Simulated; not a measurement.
# Ga4Ti2Y2, r2SCAN with spin-orbit coupling: a self-consistent calculation at fixed positions

Program: an electronic-structure code (development build), plane waves with its own PAW datasets. The cell is a known structure type with other elements put in, at an estimated volume. It was generated, and needn't be a real material.

## Input

Lengths are in Å, energies in eV and positions fractional. Keys for the starting density, mixing and convergence are left out.

```yaml
crystal:
  lattice:
    - [4.196366, 0.0, 0.0]
    - [2.098183, -5.104512, 0.0]
    - [0.0, 0.0, -6.724751]
  atoms:
    - { symbol: Ga, position: [0.356, 0.288, 0.944] }
    - { symbol: Ga, position: [0.644, 0.712, 0.444] }
    - { symbol: Ga, position: [0.644, 0.712, 0.056] }
    - { symbol: Ga, position: [0.356, 0.288, 0.556] }
    - { symbol: Ti, position: [0.791, 0.418, 0.75], spin: 1, spin_axis: [0.0, 0.0, -1.0] }
    - { symbol: Ti, position: [0.209, 0.582, 0.25], spin: 1, spin_axis: [0.0, 0.0, -1.0] }
    - { symbol: "Y", position: [0.072, 0.856, 0.75] }
    - { symbol: "Y", position: [0.928, 0.144, 0.25] }
kpoints:
  mp_grid: { grid: [5, 4, 3], shift: [0.5, 0.5, 0.0] }
magnetization:
  noncollinear: true
  spin_orbit: true
scf:
  occupations: { method: fermi_dirac }
hamiltonian:
  pseudopotentials: { kind: paw_fr }
  xc: r2scan
basis:
  ecutwfc: 500
```

## Result

- Free energy: -27871.4397 eV per cell, -3483.9300 eV per atom (its zero depends on the PAW datasets)
- Energy extrapolated to zero smearing: -27871.3355 eV per cell
- Valence electrons: 98
- k-points at the start of the run: 20
- Spin: spinor wavefunctions, with every site's spin moment under 0.01 μB

Electrons near each atom are the smooth valence density's integral over a sphere (radii in Å: Ga 1.40, Ti 1.40, Y 1.40). The spheres may overlap, only waves up to 11 Å⁻¹ are summed, and the values aren't ionic charges.

| Atom | Electrons |
|---|---|
| Ga 1 | 12.38 |
| Ga 2 | 12.38 |
| Ga 3 | 12.38 |
| Ga 4 | 12.38 |
| Ti 5 | 11.20 |
| Ti 6 | 11.20 |
| Y 7 | 8.93 |
| Y 8 | 8.93 |

Long-wave Fourier components of the smooth valence density, as its integral over the cell times exp(-iG·r), in electrons:

| h k l | d, Å | Re | Im |
|---|---|---|---|
| 0 1 0 | 5.104 | -17.7 | 0.00 |
| 0 1 1 | 4.066 | 11.8 | 0.00 |
| 0 1 -1 | 4.066 | -11.8 | 0.00 |
| 1 0 0 | 3.881 | -8.84 | 0.00 |
| 1 1 0 | 3.881 | -8.85 | 0.00 |
| 0 0 2 | 3.362 | 1.79 | 0.00 |
| 1 0 1 | 3.362 | 0.25 | 0.00 |
| 1 0 -1 | 3.362 | -0.25 | 0.00 |
| 1 1 1 | 3.362 | -0.25 | 0.00 |
| 1 1 -1 | 3.362 | 0.25 | 0.00 |
| 0 1 2 | 2.808 | -0.32 | 0.00 |
| 0 1 -2 | 2.808 | -0.32 | 0.00 |
| 1 2 0 | 2.643 | 23.6 | 0.00 |
| 1 -1 0 | 2.643 | 23.6 | 0.00 |

This state isn't known to be the ground state.
